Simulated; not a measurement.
# Lu4Si4Mn4, PBE: a self-consistent calculation at fixed positions

Program: an electronic-structure code (development build), plane waves with its own PAW datasets. The cell is a slab in vacuum. It was generated, and needn't be a real material.

## Input

Lengths are in Å, energies in eV and positions fractional. Keys for the starting density, mixing and convergence are left out.

```yaml
crystal:
  lattice:
    - [4.052375, 0.0, 0.0]
    - [-0.250328, 10.446819, 0.0]
    - [0.0, 0.0, 21.00913682]
  atoms:
    - { symbol: Lu, position: [0.319529, 0.59163, 0.43258234], spin: 0.0 }
    - { symbol: Lu, position: [0.719306, 0.106234, 0.4232123], spin: 0.0 }
    - { symbol: Lu, position: [0.196098, 0.426367, 0.59541413], spin: 0.0 }
    - { symbol: Lu, position: [0.783913, 0.997098, 0.58365825], spin: 0.0 }
    - { symbol: Si, position: [0.172668, 0.306188, 0.40458588], spin: 0.0 }
    - { symbol: Si, position: [0.730496, 0.622682, 0.5123503], spin: 0.0 }
    - { symbol: Si, position: [0.216834, 0.953375, 0.48256241], spin: 0.0 }
    - { symbol: Si, position: [0.7353, 0.27093, 0.59044457], spin: 0.0 }
    - { symbol: Mn, position: [0.27465, 0.764992, 0.54484699], spin: 4.5 }
    - { symbol: Mn, position: [0.743642, 0.376925, 0.49050487], spin: -4.5 }
    - { symbol: Mn, position: [0.269077, 0.177776, 0.52453216], spin: 4.5 }
    - { symbol: Mn, position: [0.761468, 0.843046, 0.45066095], spin: -4.5 }
kpoints:
  mp_grid: { grid: [5, 2, 1], shift: [0.5, 0.0, 0.0] }
magnetization:
  spin_polarized: true
scf:
  occupations: { method: fermi_dirac }
hamiltonian:
  pseudopotentials: { kind: paw }
  xc: pbe
efield:
  axis: 3
  dipole_correction: true
basis:
  ecutwfc: 420
```

## Result

- Free energy: -77064.1424 eV per cell, -6422.0119 eV per atom (its zero depends on the PAW datasets)
- Energy extrapolated to zero smearing: -77063.9486 eV per cell
- Valence electrons: 176
- k-points at the start of the run: 6
- Spin: collinear
- Total spin moment of the cell: about 0.1 μB

Electrons near each atom are the smooth valence density's integral over a sphere (radii in Å: Lu 1.40, Si 1.40, Mn 1.40). The spheres may overlap, only waves up to 11 Å⁻¹ are summed, and the values aren't ionic charges. The spin moments are the program's own, from other spheres that don't overlap.

| Atom | Electrons | Spin moment, μB |
|---|---|---|
| Lu 1 | 22.95 | 0.01 |
| Lu 2 | 22.90 | -0.01 |
| Lu 3 | 22.94 | 0.01 |
| Lu 4 | 22.80 | -0.04 |
| Si 5 | 3.08 | 0.01 |
| Si 6 | 3.54 | -0.01 |
| Si 7 | 3.71 | 0.00 |
| Si 8 | 3.60 | 0.00 |
| Mn 9 | 14.24 | 3.23 |
| Mn 10 | 14.32 | -2.95 |
| Mn 11 | 14.37 | 2.90 |
| Mn 12 | 14.37 | -2.92 |

Long-wave Fourier components of the smooth valence density, as the integral over the cell of the density times exp(-iG·r), in electrons:

| h k l | d, Å | Re | Im |
|---|---|---|---|
| 0 0 1 | 21.009 | -159 | 5.48 |
| 0 0 2 | 10.505 | 113 | -7.18 |
| 0 1 0 | 10.447 | 5.71 | -12.3 |
| 0 1 1 | 9.354 | -0.37 | 8.48 |
| 0 1 -1 | 9.354 | -10.8 | 10.7 |
| 0 1 2 | 7.407 | -3.92 | -2.34 |
| 0 1 -2 | 7.407 | 13.7 | -3.77 |
| 0 0 3 | 7.003 | -53.3 | 3.43 |
| 0 1 3 | 5.817 | 6.90 | -1.69 |
| 0 1 -3 | 5.817 | -12.9 | -5.34 |
| 0 0 4 | 5.252 | -1.95 | 4.49 |
| 0 2 0 | 5.223 | 19.8 | -3.87 |
| 0 2 1 | 5.069 | -36.2 | 12.0 |
| 0 2 -1 | 5.069 | 6.13 | -4.19 |

This state isn't known to be the ground state.
